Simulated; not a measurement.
# Be2Ag, RPBE with spin-orbit coupling: a self-consistent calculation at fixed positions

Program: an electronic-structure code (development build), plane waves with its own PAW datasets. The cell is a known structure type with other elements put in, at an estimated volume. It was generated, and needn't be a real material.

## Input

Lengths are in Å, energies in eV and positions fractional. Keys for the starting density, mixing and convergence are left out.

```yaml
crystal:
  lattice:
    - [0.0, 2.545924, 2.545924]
    - [2.545924, 0.0, 2.545924]
    - [2.545924, 2.545924, 0.0]
  atoms:
    - { symbol: Be, position: [0.25, 0.25, 0.25] }
    - { symbol: Be, position: [0.75, 0.75, 0.75] }
    - { symbol: Ag, position: [0.0, 0.0, 0.0] }
kpoints:
  mp_grid: { grid: [6, 6, 6], shift: [0.0, 0.0, 0.0] }
magnetization:
  noncollinear: true
  spin_orbit: true
scf:
  occupations: { method: fermi_dirac }
hamiltonian:
  pseudopotentials: { kind: paw_fr }
  xc: rpbe
basis:
  ecutwfc: 420
```

## Result

- Free energy: -7785.6985 eV per cell, -2595.2328 eV per atom (its zero depends on the PAW datasets)
- Energy extrapolated to zero smearing: -7785.6818 eV per cell
- Valence electrons: 23
- k-points at the start of the run: 16
- Spin: spinor wavefunctions, with every site's spin moment under 0.01 μB

Electrons near each atom are the smooth valence density's integral over a sphere (radii in Å: Be 1.31, Ag 1.40). The spheres may overlap, only waves up to 11 Å⁻¹ are summed, and the values aren't ionic charges.

| Atom | Electrons |
|---|---|
| Be 1 | 2.49 |
| Be 2 | 2.49 |
| Ag 3 | 18.79 |

Long-wave Fourier components of the smooth valence density, as its integral over the cell times exp(-iG·r), in electrons:

| h k l | d, Å | Re | Im |
|---|---|---|---|
| 0 1 0 | 2.940 | 12.3 | 0.00 |
| 1 0 0 | 2.940 | 12.3 | 0.00 |
| 1 1 1 | 2.940 | 12.3 | 0.00 |
| 0 0 1 | 2.940 | 12.3 | 0.00 |
| 0 1 1 | 2.546 | 10.3 | 0.00 |
| 1 0 1 | 2.546 | 10.3 | 0.00 |
| 1 1 0 | 2.546 | 10.3 | 0.00 |
| 0 1 -1 | 1.800 | 7.00 | 0.00 |
| 1 0 -1 | 1.800 | 7.00 | 0.00 |
| 1 1 2 | 1.800 | 7.00 | 0.00 |
| 1 2 1 | 1.800 | 7.00 | 0.00 |
| 1 -1 0 | 1.800 | 7.00 | 0.00 |
| 2 1 1 | 1.800 | 7.00 | 0.00 |
| 0 2 1 | 1.535 | 5.22 | 0.00 |

This state isn't known to be the ground state.
